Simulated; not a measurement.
# B5Au3Ca2, PBE: a self-consistent calculation at fixed positions

Program: an electronic-structure code (development build), plane waves with its own PAW datasets. The cell is a known structure type with other elements put in, at an estimated volume. It was generated, and needn't be a real material.

## Input

Lengths are in Å, energies in eV and positions fractional. Keys for the starting density, mixing and convergence are left out.

```yaml
crystal:
  lattice:
    - [0.0, 4.205846, 0.0]
    - [0.589594, -2.102923, 5.3703]
    - [6.877405, -2.102923, 0.0]
  atoms:
    - { symbol: B, position: [0.39, 0.99, 0.29] }
    - { symbol: B, position: [0.11, 0.01, 0.71] }
    - { symbol: B, position: [0.487, 0.0, 0.894] }
    - { symbol: B, position: [0.593, 0.0, 0.106] }
    - { symbol: B, position: [0.69, 0.5, 0.5] }
    - { symbol: Au, position: [0.8694, 0.8659, 0.4025] }
    - { symbol: Au, position: [0.601, 0.1341, 0.5975] }
    - { symbol: Au, position: [0.0, 0.0, 0.0] }
    - { symbol: Ca, position: [0.0541, 0.4424, 0.2398] }
    - { symbol: Ca, position: [0.3719, 0.5576, 0.7602] }
kpoints:
  mp_grid: { grid: [5, 4, 3], shift: [0.5, 0.5, 0.0] }
magnetization:
  spin_polarized: false
scf:
  occupations: { method: fermi_dirac }
  lower_state_search: "off"
hamiltonian:
  pseudopotentials: { kind: paw }
  xc: pbe
basis:
  ecutwfc: 420
```

## Result

- Free energy: -43857.1076 eV per cell, -4385.7108 eV per atom (its zero depends on the PAW datasets)
- Energy extrapolated to zero smearing: -43857.0240 eV per cell
- Valence electrons: 92
- k-points at the start of the run: 30
- Spin: not polarised

Electrons near each atom are the smooth valence density's integral over a sphere (radii in Å: B 1.15, Au 1.40, Ca 1.40). The spheres may overlap, only waves up to 11 Å⁻¹ are summed, and the values aren't ionic charges.

| Atom | Electrons |
|---|---|
| B 1 | 2.85 |
| B 2 | 2.85 |
| B 3 | 3.55 |
| B 4 | 3.55 |
| B 5 | 2.89 |
| Au 6 | 18.21 |
| Au 7 | 18.21 |
| Au 8 | 18.29 |
| Ca 9 | 8.45 |
| Ca 10 | 8.45 |

Long-wave Fourier components of the smooth valence density, as its integral over the cell times exp(-iG·r), in electrons:

| h k l | d, Å | Re | Im |
|---|---|---|---|
| 0 0 1 | 6.836 | -9.71 | 0.00 |
| 0 1 0 | 5.370 | 29.8 | 0.00 |
| 0 1 1 | 4.466 | 10.4 | 0.00 |
| 0 1 -1 | 4.016 | -5.38 | 0.00 |
| 1 0 0 | 3.805 | 9.65 | 11.6 |
| 1 -1 -1 | 3.805 | 9.64 | 11.6 |
| 1 0 -1 | 3.726 | 8.77 | 4.22 |
| 1 -1 0 | 3.726 | 8.77 | 4.22 |
| 0 0 2 | 3.418 | 8.91 | 0.00 |
| 0 1 2 | 3.038 | 7.38 | 0.00 |
| 1 0 1 | 3.030 | 15.1 | -30.7 |
| 1 -1 -2 | 3.030 | 15.1 | -30.7 |
| 1 0 -2 | 2.914 | 8.74 | 0.03 |
| 1 -1 1 | 2.914 | 8.74 | 0.03 |

This state isn't known to be the ground state.
